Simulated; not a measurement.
# O10Sr2CsTa3, r2SCAN: a self-consistent calculation at fixed positions

Program: an electronic-structure code (development build), plane waves with its own PAW datasets. The cell is strained, with displaced atoms. It was generated, and needn't be a real material. It carries a charge of +1 e.

## Input

Lengths are in Å, energies in eV and positions fractional. Keys for the starting density, mixing and convergence are left out.

```yaml
crystal:
  lattice:
    - [3.81262392, 0.01281047, -0.00484002]
    - [0.01281047, 3.86965117, -0.00478111]
    - [-0.01928546, -0.01905074, 15.24029801]
  atoms:
    - { symbol: O, position: [0.00966548, 0.49021064, 0.2597959] }
    - { symbol: O, position: [0.49377798, 0.0100045, 0.25716333] }
    - { symbol: O, position: [0.00804168, 0.50593416, 0.74505747] }
    - { symbol: O, position: [0.49981092, 0.00361745, 0.7403747] }
    - { symbol: Sr, position: [0.500163, 0.49578264, 0.14147753] }
    - { symbol: Sr, position: [0.50514743, 0.50501416, 0.85481947] }
    - { symbol: O, position: [0.00786394, 0.99210953, 0.40003838] }
    - { symbol: O, position: [0.00630577, 0.00399848, 0.60421036] }
    - { symbol: Cs, position: [0.5064769, 0.50896159, 0.50065846] }
    - { symbol: Ta, position: [0.01359206, 0.00129856, 0.27966693] }
    - { symbol: Ta, position: [0.98563867, 0.00140066, 0.7141914] }
    - { symbol: O, position: [0.9940002, 0.00262837, 0.12666457] }
    - { symbol: O, position: [0.00506664, 0.00587297, 0.87309875] }
    - { symbol: O, position: [0.01010385, 0.51794973, 0.0002811] }
    - { symbol: O, position: [0.48698186, 0.99373975, 0.00341507] }
    - { symbol: Ta, position: [0.00724899, 0.00656494, 0.99804226] }
kpoints:
  mp_grid: { grid: [5, 5, 2], shift: [0.5, 0.5, 0.0] }
magnetization:
  spin_polarized: false
scf:
  occupations: { method: cold, width: 0.0113 }
  lower_state_search: "off"
hamiltonian:
  pseudopotentials: { kind: paw }
  xc: r2scan
total_charge: 1
basis:
  ecutwfc: 500
```

## Result

- Free energy: -48347.0187 eV per cell, -3021.6887 eV per atom (its zero depends on the PAW datasets)
- Energy extrapolated to zero smearing: -48347.0187 eV per cell
- Valence electrons: 127
- k-points at the start of the run: 26
- Spin: not polarised

Electrons near each atom are the smooth valence density's integral over a sphere (radii in Å: O 0.95, Sr 1.40, Cs 1.40, Ta 1.40). The spheres may overlap, only waves up to 11 Å⁻¹ are summed, and the values aren't ionic charges.

| Atom | Electrons |
|---|---|
| O 1 | 5.84 |
| O 2 | 5.87 |
| O 3 | 5.82 |
| O 4 | 5.86 |
| Sr 5 | 8.05 |
| Sr 6 | 8.07 |
| O 7 | 5.64 |
| O 8 | 5.85 |
| Cs 9 | 6.67 |
| Ta 10 | 12.16 |
| Ta 11 | 12.52 |
| O 12 | 5.76 |
| O 13 | 5.77 |
| O 14 | 5.88 |
| O 15 | 5.92 |
| Ta 16 | 12.49 |

Long-wave Fourier components of the smooth valence density, as the integral over the cell of the density times exp(-iG·r), in electrons:

| h k l | d, Å | Re | Im |
|---|---|---|---|
| 0 0 1 | 15.240 | 20.2 | 0.24 |
| 0 0 2 | 7.620 | -14.3 | -0.86 |
| 0 0 3 | 5.080 | 11.8 | -0.01 |
| 0 1 0 | 3.870 | 28.5 | -0.12 |
| 1 0 0 | 3.813 | 28.3 | -1.92 |
| 0 0 4 | 3.810 | 24.2 | 0.31 |
| 0 1 -1 | 3.753 | 1.40 | 0.02 |
| 0 1 1 | 3.748 | 0.06 | -0.02 |
| 1 0 -1 | 3.701 | 2.36 | -0.98 |
| 1 0 1 | 3.696 | -0.70 | -0.57 |
| 0 1 -2 | 3.454 | -4.41 | 2.39 |
| 0 1 2 | 3.447 | -5.36 | 0.33 |
| 1 0 -2 | 3.413 | -5.52 | -0.63 |
| 1 0 2 | 3.406 | -4.00 | -0.07 |

This state isn't known to be the ground state.
